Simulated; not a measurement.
# I2O6C2H2, a composed functional: a self-consistent calculation at fixed positions

Program: an electronic-structure code (development build), plane waves with its own PAW datasets. The cell is a known structure type with other elements put in, at an estimated volume, with no exact symmetry. It was generated, and needn't be a real material.

## Input

Lengths are in Å, energies in eV and positions fractional. Keys for the starting density, mixing and convergence are left out.

```yaml
crystal:
  lattice:
    - [-0.2356949, 6.00246312, 0.13347421]
    - [7.3230899, 3.05547271, 0.1120984]
    - [0.93940968, -0.08163288, -3.72079356]
  atoms:
    - { symbol: I, position: [0.321609, 0.323624, 0.708459] }
    - { symbol: I, position: [0.671594, 0.677117, 0.289204] }
    - { symbol: O, position: [0.806523, 0.375544, 0.912064] }
    - { symbol: O, position: [0.194733, 0.621323, 0.091902] }
    - { symbol: O, position: [0.721036, 0.155049, 0.27612] }
    - { symbol: O, position: [0.28849, 0.846734, 0.724214] }
    - { symbol: O, position: [0.097308, 0.157637, 0.272266] }
    - { symbol: O, position: [0.903259, 0.843157, 0.739321] }
    - { symbol: C, position: [0.88573, 0.231441, 0.144755] }
    - { symbol: C, position: [0.119875, 0.768272, 0.858969] }
    - { symbol: H, position: [0.807309, 0.041874, 0.450735] }
    - { symbol: H, position: [0.192126, 0.955562, 0.545254] }
kpoints:
  mp_grid: { grid: [3, 3, 5], shift: [0.0, 0.5, 0.5] }
magnetization:
  spin_polarized: false
scf:
  occupations: { method: fermi_dirac }
  lower_state_search: "off"
hamiltonian:
  pseudopotentials: { kind: paw }
  xc: { exchange: b88, correlation: pbe }
basis:
  ecutwfc: 420
```

## Result

- Free energy: -19007.6942 eV per cell, -1583.9745 eV per atom (its zero depends on the PAW datasets)
- Energy extrapolated to zero smearing: -19007.5213 eV per cell
- Valence electrons: 80
- k-points at the start of the run: 23
- Spin: not polarised

Electrons near each atom are the smooth valence density's integral over a sphere (radii in Å: I 1.40, O 0.95, C 1.06, H 0.66). The spheres may overlap, only waves up to 11 Å⁻¹ are summed, and the values aren't ionic charges.

| Atom | Electrons |
|---|---|
| I 1 | 14.77 |
| I 2 | 14.77 |
| O 3 | 5.96 |
| O 4 | 5.93 |
| O 5 | 6.00 |
| O 6 | 5.95 |
| O 7 | 6.00 |
| O 8 | 5.96 |
| C 9 | 6.15 |
| C 10 | 5.90 |
| H 11 | 1.10 |
| H 12 | 1.10 |

Long-wave Fourier components of the smooth valence density, as its integral over the cell times exp(-iG·r), in electrons:

| h k l | d, Å | Re | Im |
|---|---|---|---|
| 0 1 0 | 7.225 | -6.54 | -0.10 |
| 1 0 0 | 5.580 | 2.86 | -0.30 |
| 1 1 0 | 5.502 | 0.50 | -0.63 |
| 1 -1 0 | 3.793 | 12.0 | 0.96 |
| 0 0 1 | 3.724 | 1.80 | -0.16 |
| 1 2 0 | 3.720 | 13.3 | -0.05 |
| 0 1 1 | 3.685 | -1.80 | 0.52 |
| 0 2 0 | 3.612 | -24.6 | 0.12 |
| 1 0 -1 | 3.310 | -13.9 | 0.25 |
| 1 1 1 | 3.155 | -9.63 | -0.23 |
| 0 1 -1 | 3.030 | -8.11 | 0.20 |
| 1 1 -1 | 3.017 | 22.0 | 0.72 |
| 1 -1 -1 | 3.001 | -24.6 | -0.14 |
| 2 1 0 | 3.000 | 19.0 | 1.20 |

This state isn't known to be the ground state.
